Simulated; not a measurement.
# La3Os2O10, r2SCAN: a self-consistent calculation at fixed positions

Program: an electronic-structure code (development build), plane waves with its own PAW datasets. The cell is strained, with displaced atoms. It was generated, and needn't be a real material.

## Input

Lengths are in Å, energies in eV and positions fractional. Keys for the starting density, mixing and convergence are left out.

```yaml
crystal:
  lattice:
    - [3.923401, 3.944957, -0.032708]
    - [3.938641, -3.960098, 0.028783]
    - [3.011817, 0.042652, -6.217291]
  atoms:
    - { symbol: La, position: [0.501807, 0.482577, 0.01056] }
    - { symbol: La, position: [0.231959, 0.75945, 0.496173] }
    - { symbol: La, position: [0.761765, 0.247127, 0.502324] }
    - { symbol: Os, position: [0.127169, 0.137843, 0.815591] }
    - { symbol: Os, position: [0.878453, 0.865023, 0.17713] }
    - { symbol: O, position: [0.86343, 0.854387, 0.909435] }
    - { symbol: O, position: [0.140516, 0.132954, 0.107476] }
    - { symbol: O, position: [0.372795, 0.906434, 0.784995] }
    - { symbol: O, position: [0.093485, 0.619303, 0.202879] }
    - { symbol: O, position: [0.617304, 0.091414, 0.213739] }
    - { symbol: O, position: [0.905185, 0.379935, 0.796851] }
    - { symbol: O, position: [0.399298, 0.407678, 0.727643] }
    - { symbol: O, position: [0.589156, 0.590612, 0.271466] }
    - { symbol: O, position: [0.161103, 0.167395, 0.520139] }
    - { symbol: O, position: [0.804434, 0.820026, 0.481582] }
kpoints:
  mp_grid: { grid: [4, 4, 3], shift: [0.5, 0.5, 0.0] }
magnetization:
  spin_polarized: false
scf:
  occupations: { method: fermi_dirac, width: 0.0288 }
  lower_state_search: "off"
hamiltonian:
  pseudopotentials: { kind: paw }
  xc: r2scan
basis:
  ecutwfc: 500
```

## Result

- Free energy: -47286.3302 eV per cell, -3152.4220 eV per atom (its zero depends on the PAW datasets)
- Energy extrapolated to zero smearing: -47286.3186 eV per cell
- Valence electrons: 125
- k-points at the start of the run: 24
- Spin: not polarised

Electrons near each atom are the smooth valence density's integral over a sphere (radii in Å: La 1.40, Os 1.40, O 0.95). The spheres may overlap, only waves up to 11 Å⁻¹ are summed, and the values aren't ionic charges.

| Atom | Electrons |
|---|---|
| La 1 | 8.24 |
| La 2 | 8.18 |
| La 3 | 8.20 |
| Os 4 | 16.01 |
| Os 5 | 16.08 |
| O 6 | 5.81 |
| O 7 | 5.77 |
| O 8 | 5.72 |
| O 9 | 5.79 |
| O 10 | 5.74 |
| O 11 | 5.80 |
| O 12 | 5.81 |
| O 13 | 5.80 |
| O 14 | 5.80 |
| O 15 | 5.76 |

Long-wave Fourier components of the smooth valence density, as the integral over the cell of the density times exp(-iG·r), in electrons:

| h k l | d, Å | Re | Im |
|---|---|---|---|
| 0 0 1 | 6.215 | 5.31 | -0.81 |
| 0 1 0 | 5.298 | 13.9 | -0.52 |
| 1 0 0 | 5.244 | 15.9 | -0.31 |
| 1 0 1 | 4.894 | 21.7 | 0.69 |
| 0 1 1 | 4.863 | 21.5 | -0.11 |
| 1 -1 0 | 3.952 | 26.8 | -1.13 |
| 1 1 1 | 3.889 | 21.4 | 1.25 |
| 1 1 0 | 3.537 | 6.03 | -0.36 |
| 0 1 -1 | 3.519 | -15.5 | -0.02 |
| 1 0 -1 | 3.477 | -13.3 | -0.64 |
| 1 -1 1 | 3.359 | 13.0 | -1.84 |
| 1 -1 -1 | 3.312 | 15.3 | -1.05 |
| 1 0 2 | 3.179 | 1.18 | 2.03 |
| 0 1 2 | 3.151 | 2.14 | 0.55 |

This state isn't known to be the ground state.
